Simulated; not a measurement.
# Li4Be2Si2O8, a composed functional: a self-consistent calculation at fixed positions

Program: an electronic-structure code (development build), plane waves with its own PAW datasets. The cell is disordered. It was generated, and needn't be a real material.

## Input

Lengths are in Å, energies in eV and positions fractional. Keys for the starting density, mixing and convergence are left out.

```yaml
crystal:
  lattice:
    - [5.118064, -0.188504, 0.668981]
    - [0.016954, 5.348746, -0.194158]
    - [0.289825, 0.758642, 5.774645]
  atoms:
    - { symbol: Li, position: [0.765031, 0.365501, 0.448096] }
    - { symbol: Li, position: [0.310856, 0.705281, 0.801511] }
    - { symbol: Li, position: [0.076366, 0.08538, 0.646397] }
    - { symbol: Li, position: [0.867311, 0.777386, 0.043714] }
    - { symbol: Be, position: [0.196983, 0.502313, 0.272597] }
    - { symbol: Be, position: [0.040122, 0.162528, 0.153638] }
    - { symbol: Si, position: [0.443397, 0.168483, 0.259053] }
    - { symbol: Si, position: [0.56312, 0.778128, 0.410826] }
    - { symbol: O, position: [0.293016, 0.293026, 0.868621] }
    - { symbol: O, position: [0.221044, 0.860083, 0.230282] }
    - { symbol: O, position: [0.780599, 0.77434, 0.679624] }
    - { symbol: O, position: [0.99395, 0.513232, 0.682035] }
    - { symbol: O, position: [0.515722, 0.961766, 0.979636] }
    - { symbol: O, position: [0.818196, 0.378428, 0.994637] }
    - { symbol: O, position: [0.351633, 0.410452, 0.567348] }
    - { symbol: O, position: [0.502087, 0.478123, 0.025207] }
kpoints:
  mp_grid: { grid: [4, 4, 3], shift: [0.0, 0.5, 0.0] }
magnetization:
  spin_polarized: false
scf:
  occupations: { method: fermi_dirac }
  lower_state_search: "off"
hamiltonian:
  pseudopotentials: { kind: paw }
  xc: { exchange: { pbe: 0.29, b88: 0.71 }, correlation: vwn5 }
basis:
  ecutwfc: 420
```

## Result

- Free energy: -6917.7972 eV per cell, -432.3623 eV per atom (its zero depends on the PAW datasets)
- Energy extrapolated to zero smearing: -6917.6984 eV per cell
- Valence electrons: 72
- k-points at the start of the run: 24
- Spin: not polarised

Electrons near each atom are the smooth valence density's integral over a sphere (radii in Å: Li 1.40, Be 1.31, Si 1.40, O 0.95). The spheres may overlap, only waves up to 11 Å⁻¹ are summed, and the values aren't ionic charges.

| Atom | Electrons |
|---|---|
| Li 1 | 3.06 |
| Li 2 | 3.10 |
| Li 3 | 2.77 |
| Li 4 | 2.98 |
| Be 5 | 2.10 |
| Be 6 | 2.12 |
| Si 7 | 3.79 |
| Si 8 | 3.34 |
| O 9 | 5.47 |
| O 10 | 5.65 |
| O 11 | 5.49 |
| O 12 | 5.43 |
| O 13 | 5.51 |
| O 14 | 5.46 |
| O 15 | 5.57 |
| O 16 | 5.55 |

Long-wave Fourier components of the smooth valence density, as the integral over the cell of the density times exp(-iG·r), in electrons:

| h k l | d, Å | Re | Im |
|---|---|---|---|
| 0 0 1 | 5.714 | 8.62 | 7.05 |
| 0 1 0 | 5.320 | -9.90 | -0.47 |
| 1 0 0 | 5.080 | -5.94 | -4.23 |
| 1 0 1 | 4.182 | -9.01 | 6.11 |
| 0 1 1 | 4.109 | 3.14 | -10.7 |
| 1 -1 0 | 3.780 | 3.00 | -3.09 |
| 0 1 -1 | 3.709 | 0.64 | 5.18 |
| 1 1 0 | 3.576 | -6.66 | -0.03 |
| 1 0 -1 | 3.501 | -4.78 | -2.08 |
| 1 1 1 | 3.336 | -4.57 | -16.3 |
| 1 -1 1 | 3.242 | -9.23 | 3.90 |
| 1 -1 -1 | 3.070 | 1.23 | -8.87 |
| 0 0 2 | 2.857 | 5.06 | -5.99 |
| 1 1 -1 | 2.798 | 5.81 | 7.46 |

This state isn't known to be the ground state.
